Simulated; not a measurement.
# BPrPd3, a composed functional: a self-consistent calculation at fixed positions

Program: an electronic-structure code (development build), plane waves with its own PAW datasets. The cell is strained, with displaced atoms. It was generated, and needn't be a real material.

## Input

Lengths are in Å, energies in eV and positions fractional. Keys for the starting density, mixing and convergence are left out.

```yaml
crystal:
  lattice:
    - [4.169329, -0.048164, -0.014492]
    - [-0.048164, 4.255249, 0.041716]
    - [-0.014492, 0.041716, 4.218993]
  atoms:
    - { symbol: B, position: [0.498798, 0.479793, 0.48731] }
    - { symbol: Pr, position: [0.017244, 0.00802, 0.991967] }
    - { symbol: Pd, position: [0.99257, 0.520829, 0.50965] }
    - { symbol: Pd, position: [0.492386, 0.985046, 0.456987] }
    - { symbol: Pd, position: [0.514223, 0.46338, 0.022827] }
kpoints:
  mp_grid: { grid: [4, 4, 4], shift: [0.5, 0.0, 0.5] }
magnetization:
  spin_polarized: false
scf:
  occupations: { method: fermi_dirac }
  lower_state_search: "off"
hamiltonian:
  pseudopotentials: { kind: paw }
  xc: { exchange: { rpw86: 0.46, slater: 0.54 }, correlation: lda }
basis:
  ecutwfc: 420
```

## Result

- Free energy: -27894.7467 eV per cell, -5578.9493 eV per atom (its zero depends on the PAW datasets)
- Energy extrapolated to zero smearing: -27894.5088 eV per cell
- Valence electrons: 70
- k-points at the start of the run: 32
- Spin: not polarised

Electrons near each atom are the smooth valence density's integral over a sphere (radii in Å: B 1.15, Pr 1.40, Pd 1.40). The spheres may overlap, only waves up to 11 Å⁻¹ are summed, and the values aren't ionic charges.

| Atom | Electrons |
|---|---|
| B 1 | 3.36 |
| Pr 2 | 10.59 |
| Pd 3 | 17.66 |
| Pd 4 | 17.66 |
| Pd 5 | 17.70 |

Long-wave Fourier components of the smooth valence density, as its integral over the cell times exp(-iG·r), in electrons:

| h k l | d, Å | Re | Im |
|---|---|---|---|
| 0 1 0 | 4.254 | -7.70 | -0.74 |
| 0 0 1 | 4.218 | -7.75 | -4.76 |
| 1 0 0 | 4.168 | -8.11 | 0.35 |
| 0 1 1 | 3.025 | -4.11 | -7.17 |
| 1 -1 0 | 3.012 | -5.10 | -5.72 |
| 1 0 -1 | 2.975 | -4.96 | -5.43 |
| 0 1 -1 | 2.966 | -3.76 | -3.51 |
| 1 0 1 | 2.955 | -4.98 | 6.26 |
| 1 1 0 | 2.944 | -4.74 | 0.27 |
| 1 -1 -1 | 2.473 | 31.4 | -2.66 |
| 1 -1 1 | 2.430 | 30.3 | -1.03 |
| 1 1 1 | 2.424 | 30.6 | 1.78 |
| 1 1 -1 | 2.404 | 30.7 | 0.39 |
| 0 2 0 | 2.127 | 26.4 | 2.88 |

This state isn't known to be the ground state.
